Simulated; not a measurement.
# C4O8, r2SCAN: a self-consistent calculation at fixed positions

Program: an electronic-structure code (development build), plane waves with its own PAW datasets. The cell matches entry 1010496 of the Crystallography Open Database, at 1.000 times its volume per atom.

## Input

Lengths are in Å, energies in eV and positions fractional. Keys for the starting density, mixing and convergence are left out.

```yaml
crystal:
  lattice:
    - [5.63, 0.0, 0.0]
    - [0.0, 5.63, 0.0]
    - [0.0, 0.0, 5.63]
  atoms:
    - { symbol: C, position: [0.0, 0.0, 0.0] }
    - { symbol: C, position: [0.5, 0.0, 0.5] }
    - { symbol: C, position: [0.5, 0.5, 0.0] }
    - { symbol: C, position: [0.0, 0.5, 0.5] }
    - { symbol: O, position: [0.1083, 0.1083, 0.1083] }
    - { symbol: O, position: [0.3917, 0.8917, 0.6083] }
    - { symbol: O, position: [0.6083, 0.3917, 0.8917] }
    - { symbol: O, position: [0.8917, 0.6083, 0.3917] }
    - { symbol: O, position: [0.8917, 0.8917, 0.8917] }
    - { symbol: O, position: [0.6083, 0.1083, 0.3917] }
    - { symbol: O, position: [0.3917, 0.6083, 0.1083] }
    - { symbol: O, position: [0.1083, 0.3917, 0.6083] }
kpoints:
  mp_grid: { grid: [3, 3, 3], shift: [0.0, 0.0, 0.0] }
magnetization:
  spin_polarized: false
scf:
  occupations: { method: fermi_dirac }
  lower_state_search: "off"
hamiltonian:
  pseudopotentials: { kind: paw }
  xc: r2scan
basis:
  ecutwfc: 500
```

## Result

- Free energy: -5544.8691 eV per cell, -462.0724 eV per atom (its zero depends on the PAW datasets)
- Energy extrapolated to zero smearing: -5544.8691 eV per cell
- Valence electrons: 64
- k-points at the start of the run: 4
- Spin: not polarised

Electrons near each atom are the smooth valence density's integral over a sphere (radii in Å: C 1.06, O 0.95). The spheres may overlap, only waves up to 11 Å⁻¹ are summed, and the values aren't ionic charges.

| Atom | Electrons |
|---|---|
| C 1 | 7.25 |
| C 2 | 7.25 |
| C 3 | 7.25 |
| C 4 | 7.25 |
| O 5 | 6.28 |
| O 6 | 6.28 |
| O 7 | 6.28 |
| O 8 | 6.28 |
| O 9 | 6.28 |
| O 10 | 6.28 |
| O 11 | 6.28 |
| O 12 | 6.28 |

Long-wave Fourier components of the smooth valence density, as its integral over the cell times exp(-iG·r), in electrons:

| h k l | d, Å | Re | Im |
|---|---|---|---|
| 1 1 1 | 3.251 | 26.3 | 0.00 |
| 1 1 -1 | 3.251 | 26.3 | 0.00 |
| 1 -1 1 | 3.251 | 26.3 | 0.00 |
| 1 -1 -1 | 3.251 | 26.3 | 0.00 |
| 0 0 2 | 2.815 | 14.8 | 0.00 |
| 0 2 0 | 2.815 | 14.8 | 0.00 |
| 2 0 0 | 2.815 | 14.8 | 0.00 |
| 0 2 1 | 2.518 | -19.4 | 0.00 |
| 0 2 -1 | 2.518 | 19.4 | 0.00 |
| 1 0 2 | 2.518 | -19.4 | 0.00 |
| 1 0 -2 | 2.518 | 19.4 | 0.00 |
| 2 1 0 | 2.518 | -19.4 | 0.00 |
| 2 -1 0 | 2.518 | 19.4 | 0.00 |
| 1 1 2 | 2.298 | -13.9 | 0.00 |

This state isn't known to be the ground state.
